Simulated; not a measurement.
# La2Te2, PBE with spin-orbit coupling: a self-consistent calculation at fixed positions

Program: an electronic-structure code (development build), plane waves with its own PAW datasets. The cell is a known structure type with other elements put in, at an estimated volume. It was generated, and needn't be a real material.

## Input

Lengths are in Å, energies in eV and positions fractional. Keys for the starting density, mixing and convergence are left out.

```yaml
crystal:
  lattice:
    - [4.493225, 0.0, 0.0]
    - [-2.246612, 3.89125, 0.0]
    - [0.0, 0.0, 7.34155]
  atoms:
    - { symbol: La, position: [0.0, 0.0, 0.0] }
    - { symbol: La, position: [0.0, 0.0, 0.5] }
    - { symbol: Te, position: [0.33333, 0.66667, 0.25] }
    - { symbol: Te, position: [0.66666, 0.33333, 0.75] }
kpoints:
  mp_grid: { grid: [5, 5, 3], shift: [0.0, 0.0, 0.0] }
magnetization:
  noncollinear: true
  spin_orbit: true
scf:
  occupations: { method: cold, width: 0.2971 }
hamiltonian:
  pseudopotentials: { kind: paw_fr }
  xc: pbe
basis:
  ecutwfc: 420
```

## Result

- Free energy: -26481.9128 eV per cell, -6620.4782 eV per atom (its zero depends on the PAW datasets)
- Energy extrapolated to zero smearing: -26481.9069 eV per cell
- Valence electrons: 54
- k-points at the start of the run: 10
- Spin: spinor wavefunctions, with every site's spin moment under 0.01 μB

Electrons near each atom are the smooth valence density's integral over a sphere (radii in Å: La 1.40, Te 1.40). The spheres may overlap, only waves up to 11 Å⁻¹ are summed, and the values aren't ionic charges.

| Atom | Electrons |
|---|---|
| La 1 | 8.28 |
| La 2 | 8.28 |
| Te 3 | 14.31 |
| Te 4 | 14.31 |

Long-wave Fourier components of the smooth valence density, as the integral over the cell of the density times exp(-iG·r), in electrons:

| h k l | d, Å | Re | Im |
|---|---|---|---|
| 0 1 0 | 3.891 | 0.19 | 0.00 |
| 1 0 0 | 3.891 | 0.19 | 0.00 |
| 1 -1 0 | 3.891 | 0.19 | 0.00 |
| 0 0 2 | 3.671 | -11.5 | 0.00 |
| 0 1 1 | 3.438 | 18.2 | 0.00 |
| 0 1 -1 | 3.438 | -18.2 | 0.00 |
| 1 -1 1 | 3.438 | 18.2 | 0.00 |
| 1 -1 -1 | 3.438 | -18.2 | 0.00 |
| 1 0 1 | 3.438 | -18.2 | 0.00 |
| 1 0 -1 | 3.438 | 18.2 | 0.00 |
| 0 1 2 | 2.670 | 14.7 | 0.00 |
| 0 1 -2 | 2.670 | 14.7 | 0.00 |
| 1 0 2 | 2.670 | 14.7 | 0.00 |
| 1 0 -2 | 2.670 | 14.7 | 0.00 |

This state isn't known to be the ground state.
